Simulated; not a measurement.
# Ba3MgNb2O9, PBE: a self-consistent calculation at fixed positions

Program: an electronic-structure code (development build), plane waves with its own PAW datasets. The cell is strained, with displaced atoms. It was generated, and needn't be a real material.

## Input

Lengths are in Å, energies in eV and positions fractional. Keys for the starting density, mixing and convergence are left out.

```yaml
crystal:
  lattice:
    - [5.772433, 0.011753, -0.039655]
    - [-2.876038, 5.036465, 0.067928]
    - [-0.048665, 0.068161, 7.141542]
  atoms:
    - { symbol: Ba, position: [0.346123, 0.665812, 0.672012] }
    - { symbol: Ba, position: [0.662966, 0.33282, 0.330321] }
    - { symbol: Ba, position: [0.985833, 0.004079, 0.014433] }
    - { symbol: Mg, position: [0.99419, 0.002599, 0.499751] }
    - { symbol: Nb, position: [0.330411, 0.664205, 0.191847] }
    - { symbol: Nb, position: [0.656894, 0.318992, 0.815325] }
    - { symbol: O, position: [0.510303, 0.008071, 0.003799] }
    - { symbol: O, position: [0.99385, 0.486739, 0.999082] }
    - { symbol: O, position: [0.497255, 0.496016, 0.003863] }
    - { symbol: O, position: [0.182812, 0.345078, 0.319523] }
    - { symbol: O, position: [0.655326, 0.820575, 0.32371] }
    - { symbol: O, position: [0.176828, 0.830674, 0.323916] }
    - { symbol: O, position: [0.325617, 0.157586, 0.667819] }
    - { symbol: O, position: [0.817713, 0.641292, 0.67597] }
    - { symbol: O, position: [0.824386, 0.169611, 0.675021] }
kpoints:
  mp_grid: { grid: [4, 4, 3], shift: [0.5, 0.5, 0.5] }
magnetization:
  spin_polarized: false
scf:
  occupations: { method: fermi_dirac }
  lower_state_search: "off"
hamiltonian:
  pseudopotentials: { kind: paw }
  xc: pbe
basis:
  ecutwfc: 420
```

## Result

- Free energy: -34005.0664 eV per cell, -2267.0044 eV per atom (its zero depends on the PAW datasets)
- Energy extrapolated to zero smearing: -34005.0664 eV per cell
- Valence electrons: 120
- k-points at the start of the run: 24
- Spin: not polarised

Electrons near each atom are the smooth valence density's integral over a sphere (radii in Å: Ba 1.40, Mg 1.40, Nb 1.40, O 0.95). The spheres may overlap, only waves up to 11 Å⁻¹ are summed, and the values aren't ionic charges.

| Atom | Electrons |
|---|---|
| Ba 1 | 7.40 |
| Ba 2 | 7.41 |
| Ba 3 | 7.41 |
| Mg 4 | 9.45 |
| Nb 5 | 12.29 |
| Nb 6 | 12.09 |
| O 7 | 5.72 |
| O 8 | 5.68 |
| O 9 | 5.68 |
| O 10 | 5.79 |
| O 11 | 5.77 |
| O 12 | 5.75 |
| O 13 | 5.72 |
| O 14 | 5.74 |
| O 15 | 5.75 |

Long-wave Fourier components of the smooth valence density, as its integral over the cell times exp(-iG·r), in electrons:

| h k l | d, Å | Re | Im |
|---|---|---|---|
| 0 0 1 | 7.140 | 1.41 | -1.30 |
| 0 1 0 | 5.042 | -2.05 | -1.62 |
| 1 0 0 | 5.019 | -3.92 | 0.80 |
| 1 -1 0 | 5.000 | -1.86 | 1.48 |
| 0 1 1 | 4.156 | 4.39 | -0.73 |
| 1 -1 -1 | 4.138 | -24.9 | 1.49 |
| 1 0 -1 | 4.111 | 4.82 | 1.27 |
| 1 0 1 | 4.101 | -24.7 | 0.54 |
| 0 1 -1 | 4.082 | -25.0 | -1.60 |
| 1 -1 1 | 4.055 | 3.00 | -0.23 |
| 0 0 2 | 3.570 | -6.69 | -1.23 |
| 0 1 2 | 2.940 | 15.9 | -2.03 |
| 1 -1 -2 | 2.935 | 3.92 | 1.10 |
| 1 0 -2 | 2.912 | 16.1 | 2.40 |

This state isn't known to be the ground state.
